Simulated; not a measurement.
# Lu2O6B2, r2SCAN: a self-consistent calculation at fixed positions

Program: an electronic-structure code (development build), plane waves with its own PAW datasets. The cell is a slab in vacuum. It was generated, and needn't be a real material.

## Input

Lengths are in Å, energies in eV and positions fractional. Keys for the starting density, mixing and convergence are left out.

```yaml
crystal:
  lattice:
    - [4.91082, 0.0, 0.0]
    - [2.491079, 4.232753, 0.0]
    - [0.0, 0.0, 21.06289222]
  atoms:
    - { symbol: Lu, position: [0.767606, 0.812926, 0.52751562] }
    - { symbol: Lu, position: [0.471977, 0.434703, 0.40355332] }
    - { symbol: O, position: [0.821727, 0.431057, 0.46734149] }
    - { symbol: O, position: [0.109103, 0.818716, 0.46554182] }
    - { symbol: O, position: [0.378835, 0.137293, 0.46374092] }
    - { symbol: O, position: [0.679133, 0.167391, 0.59361635] }
    - { symbol: O, position: [0.434378, 0.685271, 0.59644668] }
    - { symbol: O, position: [0.155597, 0.437811, 0.5896708] }
    - { symbol: B, position: [0.09651, 0.113786, 0.46909276] }
    - { symbol: B, position: [0.408806, 0.444104, 0.59633087] }
kpoints:
  mp_grid: { grid: [4, 4, 1], shift: [0.5, 0.5, 0.0] }
magnetization:
  spin_polarized: false
scf:
  occupations: { method: cold, width: 0.0179 }
  lower_state_search: "off"
hamiltonian:
  pseudopotentials: { kind: paw }
  xc: r2scan
efield:
  axis: 3
  dipole_correction: true
basis:
  ecutwfc: 500
```

## Result

- Free energy: -33219.1600 eV per cell, -3321.9160 eV per atom (its zero depends on the PAW datasets)
- Energy extrapolated to zero smearing: -33219.1597 eV per cell
- Valence electrons: 92
- k-points at the start of the run: 8
- Spin: not polarised

Electrons near each atom are the smooth valence density's integral over a sphere (radii in Å: Lu 1.40, O 0.95, B 1.15). The spheres may overlap, only waves up to 11 Å⁻¹ are summed, and the values aren't ionic charges.

| Atom | Electrons |
|---|---|
| Lu 1 | 23.09 |
| Lu 2 | 22.79 |
| O 3 | 5.88 |
| O 4 | 5.90 |
| O 5 | 5.89 |
| O 6 | 5.85 |
| O 7 | 5.85 |
| O 8 | 5.89 |
| B 9 | 4.51 |
| B 10 | 6.65 |

Long-wave Fourier components of the smooth valence density, as its integral over the cell times exp(-iG·r), in electrons:

| h k l | d, Å | Re | Im |
|---|---|---|---|
| 0 0 1 | 21.063 | -82.3 | -2.52 |
| 0 0 2 | 10.531 | 57.2 | 3.63 |
| 0 0 3 | 7.021 | -26.1 | -3.00 |
| 0 0 4 | 5.266 | -0.49 | 1.20 |
| 1 1 0 | 4.263 | 2.35 | 21.8 |
| 0 1 0 | 4.233 | -14.4 | 5.65 |
| 1 0 0 | 4.232 | -19.0 | 10.6 |
| 0 0 5 | 4.213 | 15.6 | 1.03 |
| 1 1 1 | 4.179 | 2.17 | -29.0 |
| 1 1 -1 | 4.179 | -0.15 | -8.64 |
| 0 1 1 | 4.150 | 3.33 | 0.77 |
| 0 1 -1 | 4.150 | 17.3 | -15.0 |
| 1 0 1 | 4.149 | 9.83 | -3.84 |
| 1 0 -1 | 4.149 | 19.2 | -18.8 |

This state isn't known to be the ground state.
